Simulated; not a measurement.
# Sn2Mn6N2, a composed functional: a self-consistent calculation at fixed positions

Program: an electronic-structure code (development build), plane waves with its own PAW datasets. The cell is strained, with displaced atoms. It was generated, and needn't be a real material.

## Input

Lengths are in Å, energies in eV and positions fractional. Keys for the starting density, mixing and convergence are left out.

```yaml
crystal:
  lattice:
    - [4.095794, 0.066791, -4.038219]
    - [0.043178, 4.047169, -0.023613]
    - [4.160216, 0.019565, 4.102641]
  atoms:
    - { symbol: Sn, position: [0.9994, 6.6e-05, 0.99166] }
    - { symbol: Sn, position: [0.505036, 0.009898, 0.509582] }
    - { symbol: Mn, position: [0.252116, 0.521299, 0.750443] }
    - { symbol: Mn, position: [0.748881, 0.482083, 0.244748] }
    - { symbol: Mn, position: [0.990454, 0.006836, 0.509324] }
    - { symbol: Mn, position: [0.491985, 0.047455, 0.986285] }
    - { symbol: Mn, position: [0.251384, 0.488807, 0.229234] }
    - { symbol: Mn, position: [0.758114, 0.49531, 0.711425] }
    - { symbol: "N", position: [0.009586, 0.477692, 0.476083] }
    - { symbol: "N", position: [0.501807, 0.535561, 0.991909] }
kpoints:
  mp_grid: { grid: [3, 5, 3], shift: [0.0, 0.0, 0.5] }
magnetization:
  spin_polarized: false
scf:
  occupations: { method: methfessel_paxton, width: 0.015 }
  lower_state_search: "off"
hamiltonian:
  pseudopotentials: { kind: paw }
  xc: { exchange: rpbe, correlation: lyp }
basis:
  ecutwfc: 420
```

## Result

- Free energy: -36251.6216 eV per cell, -3625.1622 eV per atom (its zero depends on the PAW datasets)
- Energy extrapolated to zero smearing: -36251.6215 eV per cell
- Valence electrons: 128
- k-points at the start of the run: 23
- Spin: not polarised

Electrons near each atom are the smooth valence density's integral over a sphere (radii in Å: Sn 1.40, Mn 1.40, N 1.02). The spheres may overlap, only waves up to 11 Å⁻¹ are summed, and the values aren't ionic charges.

| Atom | Electrons |
|---|---|
| Sn 1 | 12.34 |
| Sn 2 | 12.36 |
| Mn 3 | 14.65 |
| Mn 4 | 14.65 |
| Mn 5 | 14.78 |
| Mn 6 | 14.74 |
| Mn 7 | 14.76 |
| Mn 8 | 14.71 |
| N 9 | 5.01 |
| N 10 | 4.96 |

Long-wave Fourier components of the smooth valence density, as its integral over the cell times exp(-iG·r), in electrons:

| h k l | d, Å | Re | Im |
|---|---|---|---|
| 0 0 1 | 5.842 | -0.98 | 2.58 |
| 1 0 0 | 5.750 | 0.29 | 0.32 |
| 1 0 1 | 4.127 | -11.6 | -6.12 |
| 1 0 -1 | 4.070 | -12.4 | -4.96 |
| 0 1 0 | 4.046 | -12.1 | -5.41 |
| 1 1 0 | 3.346 | 2.35 | 2.61 |
| 0 1 1 | 3.337 | -2.62 | 2.18 |
| 0 1 -1 | 3.316 | 3.34 | -4.16 |
| 1 -1 0 | 3.273 | -1.91 | -1.42 |
| 0 0 2 | 2.921 | 2.96 | -6.38 |
| 1 1 1 | 2.921 | 1.55 | 5.72 |
| 1 1 -1 | 2.887 | 2.48 | 3.61 |
| 2 0 0 | 2.875 | 1.66 | 2.72 |
| 1 -1 1 | 2.859 | 2.52 | -2.16 |

This state isn't known to be the ground state.
